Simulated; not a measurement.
# Nb3CsO10Sr2, PBE: a self-consistent calculation at fixed positions

Program: an electronic-structure code (development build), plane waves with its own PAW datasets. The cell is disordered. It was generated, and needn't be a real material.

## Input

Lengths are in Å, energies in eV and positions fractional. Keys for the starting density, mixing and convergence are left out.

```yaml
crystal:
  lattice:
    - [5.393078, -0.882849, -0.088464]
    - [0.386367, 5.723764, 0.296632]
    - [0.93516, -0.585904, 7.627571]
  atoms:
    - { symbol: Nb, position: [0.247997, 0.090355, 0.667061] }
    - { symbol: Nb, position: [0.137205, 0.457343, 0.00565] }
    - { symbol: Cs, position: [0.097505, 0.560066, 0.461244] }
    - { symbol: Nb, position: [0.560093, 0.555051, 0.727806] }
    - { symbol: O, position: [0.707316, 0.764596, 0.956803] }
    - { symbol: O, position: [0.551268, 0.588123, 0.168822] }
    - { symbol: O, position: [0.868339, 0.95409, 0.807837] }
    - { symbol: O, position: [0.977875, 0.207732, 0.225452] }
    - { symbol: Sr, position: [0.598978, 0.189172, 0.009264] }
    - { symbol: Sr, position: [0.647583, 0.941817, 0.381718] }
    - { symbol: O, position: [0.706848, 0.360043, 0.291577] }
    - { symbol: O, position: [0.19809, 0.728062, 0.788877] }
    - { symbol: O, position: [0.38591, 0.805512, 0.111418] }
    - { symbol: O, position: [0.518495, 0.329011, 0.482615] }
    - { symbol: O, position: [0.927424, 0.331201, 0.774251] }
    - { symbol: O, position: [0.769995, 0.126127, 0.657014] }
kpoints:
  mp_grid: { grid: [4, 3, 3], shift: [0.0, 0.5, 0.5] }
magnetization:
  spin_polarized: false
scf:
  occupations: { method: fermi_dirac }
  lower_state_search: "off"
hamiltonian:
  pseudopotentials: { kind: paw }
  xc: pbe
basis:
  ecutwfc: 420
```

## Result

- Free energy: -32071.0093 eV per cell, -2004.4381 eV per atom (its zero depends on the PAW datasets)
- Energy extrapolated to zero smearing: -32070.8263 eV per cell
- Valence electrons: 128
- k-points at the start of the run: 19
- Spin: not polarised

Electrons near each atom are the smooth valence density's integral over a sphere (radii in Å: Nb 1.40, Cs 1.40, O 0.95, Sr 1.40). The spheres may overlap, only waves up to 11 Å⁻¹ are summed, and the values aren't ionic charges.

| Atom | Electrons |
|---|---|
| Nb 1 | 11.08 |
| Nb 2 | 10.99 |
| Cs 3 | 6.79 |
| Nb 4 | 11.10 |
| O 5 | 5.44 |
| O 6 | 5.43 |
| O 7 | 5.50 |
| O 8 | 5.51 |
| Sr 9 | 8.24 |
| Sr 10 | 8.16 |
| O 11 | 5.48 |
| O 12 | 5.55 |
| O 13 | 5.49 |
| O 14 | 5.57 |
| O 15 | 5.59 |
| O 16 | 5.50 |

Long-wave Fourier components of the smooth valence density, as its integral over the cell times exp(-iG·r), in electrons:

| h k l | d, Å | Re | Im |
|---|---|---|---|
| 0 0 1 | 7.655 | 6.89 | 15.3 |
| 0 1 0 | 5.718 | -8.40 | -9.53 |
| 1 0 0 | 5.405 | -9.58 | 9.04 |
| 1 0 1 | 4.676 | 8.06 | 5.46 |
| 0 1 -1 | 4.593 | -5.37 | 3.23 |
| 0 1 1 | 4.569 | -7.73 | 12.4 |
| 1 0 -1 | 4.194 | -3.47 | -7.82 |
| 1 -1 0 | 4.127 | -4.98 | 14.3 |
| 0 0 2 | 3.827 | -10.2 | -4.62 |
| 1 -1 1 | 3.780 | 2.99 | 21.1 |
| 1 1 0 | 3.755 | 8.81 | -2.43 |
| 1 -1 -1 | 3.501 | -7.55 | 3.23 |
| 1 1 1 | 3.478 | -5.54 | 1.47 |
| 1 0 2 | 3.308 | -17.1 | 0.79 |

This state isn't known to be the ground state.
